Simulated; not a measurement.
# Cu2Bi4O8, PBE: a self-consistent calculation at fixed positions

Program: an electronic-structure code (development build), plane waves with its own PAW datasets. The cell is strained, with displaced atoms. It was generated, and needn't be a real material.

## Input

Lengths are in Å, energies in eV and positions fractional. Keys for the starting density, mixing and convergence are left out.

```yaml
crystal:
  lattice:
    - [-0.000142, 0.000848, 5.864937]
    - [4.281032, -4.280875, 2.931746]
    - [4.279668, 4.279369, -2.931954]
  atoms:
    - { symbol: Cu, position: [0.214975, 0.969424, 0.015096] }
    - { symbol: Cu, position: [0.710747, 0.94216, 0.00911] }
    - { symbol: Bi, position: [0.293571, 0.837312, 0.517133] }
    - { symbol: Bi, position: [0.146726, 0.496777, 0.850173] }
    - { symbol: Bi, position: [0.633793, 0.162178, 0.511306] }
    - { symbol: Bi, position: [0.885278, 0.448859, 0.184853] }
    - { symbol: O, position: [0.815345, 0.942176, 0.304868] }
    - { symbol: O, position: [0.706155, 0.727142, 0.880574] }
    - { symbol: O, position: [0.482902, 0.140094, 0.727457] }
    - { symbol: O, position: [0.595125, 0.315838, 0.101729] }
    - { symbol: O, position: [0.293455, 0.084339, 0.340005] }
    - { symbol: O, position: [0.294246, 0.723466, 0.066031] }
    - { symbol: O, position: [0.073198, 0.875945, 0.687901] }
    - { symbol: O, position: [0.963854, 0.260404, 0.881317] }
kpoints:
  mp_grid: { grid: [4, 3, 3], shift: [0.5, 0.5, 0.5] }
magnetization:
  spin_polarized: false
scf:
  occupations: { method: fermi_dirac }
  lower_state_search: "off"
hamiltonian:
  pseudopotentials: { kind: paw }
  xc: pbe
basis:
  ecutwfc: 420
```

## Result

- Free energy: -67363.1631 eV per cell, -4811.6545 eV per atom (its zero depends on the PAW datasets)
- Energy extrapolated to zero smearing: -67363.0888 eV per cell
- Valence electrons: 146
- k-points at the start of the run: 18
- Spin: not polarised

Electrons near each atom are the smooth valence density's integral over a sphere (radii in Å: Cu 1.40, Bi 1.40, O 0.95). The spheres may overlap, only waves up to 11 Å⁻¹ are summed, and the values aren't ionic charges.

| Atom | Electrons |
|---|---|
| Cu 1 | 19.90 |
| Cu 2 | 20.21 |
| Bi 3 | 12.83 |
| Bi 4 | 12.74 |
| Bi 5 | 13.01 |
| Bi 6 | 12.69 |
| O 7 | 5.71 |
| O 8 | 5.87 |
| O 9 | 5.63 |
| O 10 | 5.60 |
| O 11 | 5.70 |
| O 12 | 5.86 |
| O 13 | 5.69 |
| O 14 | 5.61 |

Long-wave Fourier components of the smooth valence density, as its integral over the cell times exp(-iG·r), in electrons:

| h k l | d, Å | Re | Im |
|---|---|---|---|
| 0 1 0 | 6.054 | 35.8 | 4.56 |
| 0 0 1 | 6.052 | 32.7 | 0.99 |
| 1 0 0 | 4.839 | 2.15 | -2.97 |
| 1 0 -1 | 4.838 | 1.82 | 3.49 |
| 1 1 0 | 4.838 | -1.06 | 1.95 |
| 1 1 -1 | 4.838 | -0.49 | -4.34 |
| 0 1 -1 | 4.280 | 4.13 | 9.96 |
| 0 1 1 | 4.280 | -2.08 | 6.70 |
| 1 -1 0 | 3.207 | -25.3 | -7.39 |
| 1 -1 -1 | 3.207 | 15.1 | 11.1 |
| 1 0 1 | 3.206 | 19.1 | 5.18 |
| 1 2 0 | 3.206 | 14.3 | 9.45 |
| 1 2 -1 | 3.206 | -24.1 | -23.9 |
| 1 1 1 | 3.206 | -19.6 | -9.46 |

This state isn't known to be the ground state.
